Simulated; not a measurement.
# O12Cu4Ge4, PBE +U: a self-consistent calculation at fixed positions

Program: an electronic-structure code (development build), plane waves with its own PAW datasets. The cell matches entry 1520902 of the Crystallography Open Database, at 1.019 times its volume per atom.

## Input

Lengths are in Å, energies in eV and positions fractional. Keys for the starting density, mixing and convergence are left out.

```yaml
crystal:
  lattice:
    - [4.75153438, 0.0, 0.0]
    - [0.0, 15.88453148, 0.0]
    - [0.0, 0.0, 2.93173787]
  atoms:
    - { symbol: O, position: [0.2672, 0.03765, 0.5] }
    - { symbol: O, position: [0.2672, 0.53765, 0.5] }
    - { symbol: O, position: [0.7328, 0.46235, 0.5] }
    - { symbol: O, position: [0.7328, 0.96235, 0.5] }
    - { symbol: O, position: [0.2672, 0.21235, 0.5] }
    - { symbol: O, position: [0.2672, 0.71235, 0.5] }
    - { symbol: O, position: [0.7328, 0.28765, 0.5] }
    - { symbol: O, position: [0.7328, 0.78765, 0.5] }
    - { symbol: Cu, position: [0.5, 0.0, 0.0] }
    - { symbol: Cu, position: [0.5, 0.5, 0.0] }
    - { symbol: Cu, position: [0.5, 0.25, 0.0] }
    - { symbol: Cu, position: [0.5, 0.75, 0.0] }
    - { symbol: Ge, position: [0.0515, 0.125, 0.5] }
    - { symbol: Ge, position: [0.0515, 0.625, 0.5] }
    - { symbol: Ge, position: [0.9485, 0.375, 0.5] }
    - { symbol: Ge, position: [0.9485, 0.875, 0.5] }
    - { symbol: O, position: [0.8425, 0.125, 0.0] }
    - { symbol: O, position: [0.8425, 0.625, 0.0] }
    - { symbol: O, position: [0.1575, 0.375, 0.0] }
    - { symbol: O, position: [0.1575, 0.875, 0.0] }
kpoints:
  mp_grid: { grid: [4, 2, 6], shift: [0.5, 0.5, 0.5] }
magnetization:
  spin_polarized: true
scf:
  occupations: { method: fermi_dirac, width: 0.1075 }
hamiltonian:
  pseudopotentials: { kind: paw }
  xc: pbe
  hubbard:
    projectors: all-electron-ortho-atomic
    sites: [{ species: Cu, l: d, u_eff: 4.22 }]
basis:
  ecutwfc: 420
```

## Result

- Free energy: -50479.5537 eV per cell, -2523.9777 eV per atom (its zero depends on the PAW datasets)
- Energy extrapolated to zero smearing: -50479.5529 eV per cell
- Valence electrons: 204
- k-points at the start of the run: 24 (the crystal's symmetry wasn't imposed)
- Spin: collinear

Electrons near each atom are the smooth valence density's integral over a sphere (radii in Å: O 0.95, Cu 1.40, Ge 1.40). The spheres may overlap, only waves up to 11 Å⁻¹ are summed, and the values aren't ionic charges. The spin moments are the program's own, from other spheres that don't overlap.

| Atom | Electrons | Spin moment, μB |
|---|---|---|
| O 1 | 5.81 | 0.12 |
| O 2 | 5.81 | 0.12 |
| O 3 | 5.81 | 0.12 |
| O 4 | 5.81 | 0.12 |
| O 5 | 5.81 | -0.12 |
| O 6 | 5.81 | -0.12 |
| O 7 | 5.81 | -0.12 |
| O 8 | 5.81 | -0.12 |
| Cu 9 | 19.08 | 0.68 |
| Cu 10 | 19.08 | 0.68 |
| Cu 11 | 19.08 | -0.68 |
| Cu 12 | 19.08 | -0.68 |
| Ge 13 | 15.12 | 0.00 |
| Ge 14 | 15.12 | 0.00 |
| Ge 15 | 15.12 | 0.00 |
| Ge 16 | 15.12 | 0.00 |
| O 17 | 5.80 | 0.00 |
| O 18 | 5.80 | 0.00 |
| O 19 | 5.80 | 0.00 |
| O 20 | 5.80 | 0.00 |

Long-wave Fourier components of the smooth valence density, as its integral over the cell times exp(-iG·r), in electrons:

| h k l | d, Å | Re | Im |
|---|---|---|---|
| 1 0 0 | 4.752 | -16.1 | 0.00 |
| 1 2 0 | 4.077 | -15.4 | 0.00 |
| 1 -2 0 | 4.077 | 15.4 | 0.00 |
| 0 4 0 | 3.971 | 24.4 | 0.00 |
| 1 4 0 | 3.047 | -106 | 0.00 |
| 1 -4 0 | 3.047 | -106 | 0.00 |
| 0 0 1 | 2.932 | 2.04 | 0.00 |
| 1 0 1 | 2.495 | -73.2 | 0.00 |
| 1 0 -1 | 2.495 | -73.2 | 0.00 |
| 1 2 1 | 2.380 | 37.0 | 0.00 |
| 1 2 -1 | 2.380 | 37.0 | 0.00 |
| 1 -2 1 | 2.380 | -37.0 | 0.00 |
| 1 -2 -1 | 2.380 | -37.0 | 0.00 |
| 2 0 0 | 2.376 | 42.8 | 0.00 |

This state isn't known to be the ground state.
